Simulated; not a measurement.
# F6FeSn, a composed functional: a self-consistent calculation at fixed positions

Program: an electronic-structure code (development build), plane waves with its own PAW datasets. The cell matches entry 1537432 of the Crystallography Open Database, at 0.989 times its volume per atom.

## Input

Lengths are in Å, energies in eV and positions fractional. Keys for the starting density, mixing and convergence are left out.

```yaml
crystal:
  lattice:
    - [2.62508641, 1.51559638, 4.6700337]
    - [-2.62508641, 1.51559638, 4.6700337]
    - [0.0, -3.03119275, 4.6700337]
  atoms:
    - { symbol: F, position: [0.421, 0.809, 0.019] }
    - { symbol: F, position: [0.019, 0.421, 0.809] }
    - { symbol: F, position: [0.809, 0.019, 0.421] }
    - { symbol: F, position: [0.579, 0.191, 0.981] }
    - { symbol: F, position: [0.981, 0.579, 0.191] }
    - { symbol: F, position: [0.191, 0.981, 0.579] }
    - { symbol: Fe, position: [0.5, 0.5, 0.5] }
    - { symbol: Sn, position: [0.0, 0.0, 0.0] }
kpoints:
  mp_grid: { grid: [4, 4, 4], shift: [0.5, 0.5, 0.5] }
magnetization:
  spin_polarized: false
scf:
  occupations: { method: fermi_dirac, width: 0.0562 }
  lower_state_search: "off"
hamiltonian:
  pseudopotentials: { kind: paw }
  xc: { exchange: { slater: 0.17, rpbe: 0.83 }, correlation: pbesol }
basis:
  ecutwfc: 420
```

## Result

- Free energy: -15322.6342 eV per cell, -1915.3293 eV per atom (its zero depends on the PAW datasets)
- Energy extrapolated to zero smearing: -15322.6148 eV per cell
- Valence electrons: 72
- k-points at the start of the run: 12
- Spin: not polarised

Electrons near each atom are the smooth valence density's integral over a sphere (radii in Å: F 0.96, Fe 1.40, Sn 1.40). The spheres may overlap, only waves up to 11 Å⁻¹ are summed, and the values aren't ionic charges.

| Atom | Electrons |
|---|---|
| F 1 | 6.68 |
| F 2 | 6.68 |
| F 3 | 6.68 |
| F 4 | 6.68 |
| F 5 | 6.68 |
| F 6 | 6.68 |
| Fe 7 | 14.57 |
| Sn 8 | 12.73 |

Long-wave Fourier components of the smooth valence density, as its integral over the cell times exp(-iG·r), in electrons:

| h k l | d, Å | Re | Im |
|---|---|---|---|
| 1 1 1 | 4.670 | -2.66 | 0.00 |
| 1 0 0 | 4.325 | 3.00 | 0.00 |
| 0 1 0 | 4.325 | 3.00 | 0.00 |
| 0 0 1 | 4.325 | 3.00 | 0.00 |
| 1 1 0 | 3.814 | 17.8 | 0.00 |
| 1 0 1 | 3.814 | 17.8 | 0.00 |
| 0 1 1 | 3.814 | 17.8 | 0.00 |
| 1 2 1 | 2.775 | 21.8 | 0.00 |
| 2 1 1 | 2.775 | 21.8 | 0.00 |
| 1 1 2 | 2.775 | 21.8 | 0.00 |
| 1 0 -1 | 2.625 | 4.25 | 0.00 |
| 0 1 -1 | 2.625 | 4.25 | 0.00 |
| 1 -1 0 | 2.625 | 4.25 | 0.00 |
| 2 2 1 | 2.385 | -7.83 | 0.00 |

This state isn't known to be the ground state.
